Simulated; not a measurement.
# Cu3Sm, PBE: a self-consistent calculation at fixed positions

Program: an electronic-structure code (development build), plane waves with its own PAW datasets. The cell is a known structure type with other elements put in, then strained and with its atoms displaced. It was generated, and needn't be a real material.

## Input

Lengths are in Å, energies in eV and positions fractional. Keys for the starting density, mixing and convergence are left out.

```yaml
crystal:
  lattice:
    - [3.910781, -0.033618, 0.010106]
    - [-0.033618, 4.011425, -0.068132]
    - [0.010106, -0.068132, 3.933964]
  atoms:
    - { symbol: Cu, position: [0.013523, 0.515925, 0.485054] }
    - { symbol: Cu, position: [0.497302, 0.975368, 0.496005] }
    - { symbol: Cu, position: [0.502701, 0.512122, 0.971056] }
    - { symbol: Sm, position: [0.999494, 0.012789, 0.002853] }
kpoints:
  mp_grid: { grid: [5, 5, 5], shift: [0.5, 0.0, 0.0] }
magnetization:
  spin_polarized: false
scf:
  occupations: { method: fermi_dirac }
  lower_state_search: "off"
hamiltonian:
  pseudopotentials: { kind: paw }
  xc: pbe
basis:
  ecutwfc: 420
```

## Result

- Free energy: -28114.6270 eV per cell, -7028.6568 eV per atom (its zero depends on the PAW datasets)
- Energy extrapolated to zero smearing: -28114.2388 eV per cell
- Valence electrons: 73
- k-points at the start of the run: 63
- Spin: not polarised

Electrons near each atom are the smooth valence density's integral over a sphere (radii in Å: Cu 1.40, Sm 1.40). The spheres may overlap, only waves up to 11 Å⁻¹ are summed, and the values aren't ionic charges.

| Atom | Electrons |
|---|---|
| Cu 1 | 18.57 |
| Cu 2 | 18.62 |
| Cu 3 | 18.58 |
| Sm 4 | 13.91 |

Long-wave Fourier components of the smooth valence density, as its integral over the cell times exp(-iG·r), in electrons:

| h k l | d, Å | Re | Im |
|---|---|---|---|
| 0 1 0 | 4.009 | -5.36 | 4.48 |
| 0 0 1 | 3.932 | -5.49 | 0.80 |
| 1 0 0 | 3.910 | -5.37 | -1.33 |
| 0 1 -1 | 2.857 | -5.66 | -1.47 |
| 1 -1 0 | 2.823 | -5.89 | 3.23 |
| 1 0 1 | 2.779 | -5.82 | -1.96 |
| 1 1 0 | 2.776 | -5.63 | -1.73 |
| 1 0 -1 | 2.766 | -5.50 | 5.30 |
| 0 1 1 | 2.760 | -5.73 | -4.82 |
| 1 -1 1 | 2.324 | 43.8 | 3.40 |
| 1 1 -1 | 2.290 | 42.7 | -5.38 |
| 1 -1 -1 | 2.264 | 43.1 | -3.84 |
| 1 1 1 | 2.246 | 42.8 | 1.78 |
| 0 2 0 | 2.005 | 38.2 | -1.35 |

This state isn't known to be the ground state.
